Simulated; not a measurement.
# Ni2Sb2, PBE: a self-consistent calculation at fixed positions

Program: an electronic-structure code (development build), plane waves with its own PAW datasets. The cell is a slab in vacuum. It was generated, and needn't be a real material.

## Input

Lengths are in Å, energies in eV and positions fractional. Keys for the starting density, mixing and convergence are left out.

```yaml
crystal:
  lattice:
    - [6.276014, 0.0, 0.0]
    - [-2.801796, -5.716779, 0.0]
    - [0.0, 0.0, 11.803058]
  atoms:
    - { symbol: Ni, position: [0.622618, 0.374923, 0.141573] }
    - { symbol: Ni, position: [0.839021, 0.152919, 0.064358] }
    - { symbol: Sb, position: [0.261863, 0.374727, 0.015065] }
    - { symbol: Sb, position: [0.368207, 0.908358, 0.086712] }
kpoints:
  mp_grid: { grid: [3, 3, 1], shift: [0.0, 0.0, 0.0] }
magnetization:
  spin_polarized: false
scf:
  occupations: { method: fermi_dirac }
  lower_state_search: "off"
hamiltonian:
  pseudopotentials: { kind: paw }
  xc: pbe
basis:
  ecutwfc: 420
```

## Result

- Free energy: -24643.2335 eV per cell, -6160.8084 eV per atom (its zero depends on the PAW datasets)
- Energy extrapolated to zero smearing: -24643.0929 eV per cell
- Valence electrons: 66
- k-points at the start of the run: 5
- Spin: not polarised

Electrons near each atom are the smooth valence density's integral over a sphere (radii in Å: Ni 1.38, Sb 1.40). The spheres may overlap, only waves up to 11 Å⁻¹ are summed, and the values aren't ionic charges.

| Atom | Electrons |
|---|---|
| Ni 1 | 17.09 |
| Ni 2 | 17.27 |
| Sb 3 | 12.97 |
| Sb 4 | 12.89 |

Long-wave Fourier components of the smooth valence density, as its integral over the cell times exp(-iG·r), in electrons:

| h k l | d, Å | Re | Im |
|---|---|---|---|
| 0 0 1 | 11.803 | 53.9 | -29.4 |
| 0 0 2 | 5.902 | 26.5 | -41.9 |
| 0 1 0 | 5.717 | -0.45 | -27.3 |
| 1 0 0 | 5.636 | -12.5 | 3.64 |
| 1 -1 0 | 5.363 | -8.76 | 3.73 |
| 0 1 1 | 5.145 | -10.1 | -21.7 |
| 0 1 -1 | 5.145 | 13.0 | -23.0 |
| 1 0 1 | 5.086 | 0.94 | 9.99 |
| 1 0 -1 | 5.086 | -15.6 | -9.81 |
| 1 -1 1 | 4.883 | -13.8 | 16.0 |
| 1 -1 -1 | 4.883 | 0.83 | 1.21 |
| 0 1 2 | 4.106 | -11.1 | -13.7 |
| 0 1 -2 | 4.106 | 20.8 | -8.83 |
| 1 0 2 | 4.076 | 14.1 | 4.02 |

This state isn't known to be the ground state.
